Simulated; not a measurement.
# Ag, PBE: a self-consistent calculation at fixed positions

Program: an electronic-structure code (development build), plane waves with its own PAW datasets. The system is an isolated atom, molecule or cluster in a periodic box.

## Input

Lengths are in Å, energies in eV and positions fractional. Keys for the starting density, mixing and convergence are left out.

```yaml
crystal:
  lattice:
    - [8.948849, 0.0, 0.0]
    - [0.0, 8.356979, 0.0]
    - [0.0, 0.0, 6.996583]
  atoms:
    - { symbol: Ag, position: [0.132241, 0.501723, 0.318672] }
kpoints:
  mp_grid: { grid: [1, 1, 1], shift: [0.0, 0.0, 0.0] }
magnetization:
  spin_polarized: false
scf:
  occupations: { method: fermi_dirac }
  lower_state_search: "off"
hamiltonian:
  pseudopotentials: { kind: paw }
  xc: pbe
basis:
  ecutwfc: 420
```

## Result

- Free energy: -7588.0304 eV per cell, -7588.0304 eV per atom (its zero depends on the PAW datasets)
- Energy extrapolated to zero smearing: -7587.9611 eV per cell
- Valence electrons: 19
- k-points at the start of the run: 1
- Spin: not polarised

Electrons near each atom are the smooth valence density's integral over a sphere (radii in Å: Ag 1.40). The spheres may overlap, only waves up to 11 Å⁻¹ are summed, and the values aren't ionic charges.

| Atom | Electrons |
|---|---|
| Ag 1 | 17.78 |

Long-wave Fourier components of the smooth valence density, as its integral over the cell times exp(-iG·r), in electrons:

| h k l | d, Å | Re | Im |
|---|---|---|---|
| 1 0 0 | 8.949 | 12.1 | -13.3 |
| 0 1 0 | 8.357 | -17.9 | 0.19 |
| 0 0 1 | 6.997 | -7.28 | -15.8 |
| 1 1 0 | 6.108 | -11.3 | 12.7 |
| 1 -1 0 | 6.108 | -11.6 | 12.4 |
| 1 0 1 | 5.512 | -15.8 | -5.04 |
| 1 0 -1 | 5.512 | 6.45 | 15.3 |
| 0 1 1 | 5.365 | 7.05 | 14.9 |
| 0 1 -1 | 5.365 | 6.73 | -15.0 |
| 1 1 1 | 4.601 | 15.0 | 4.61 |
| 1 1 -1 | 4.601 | -6.27 | -14.4 |
| 1 -1 1 | 4.601 | 14.9 | 4.94 |
| 1 -1 -1 | 4.601 | -5.96 | -14.6 |
| 2 0 0 | 4.474 | -1.42 | -15.5 |

This state isn't known to be the ground state.
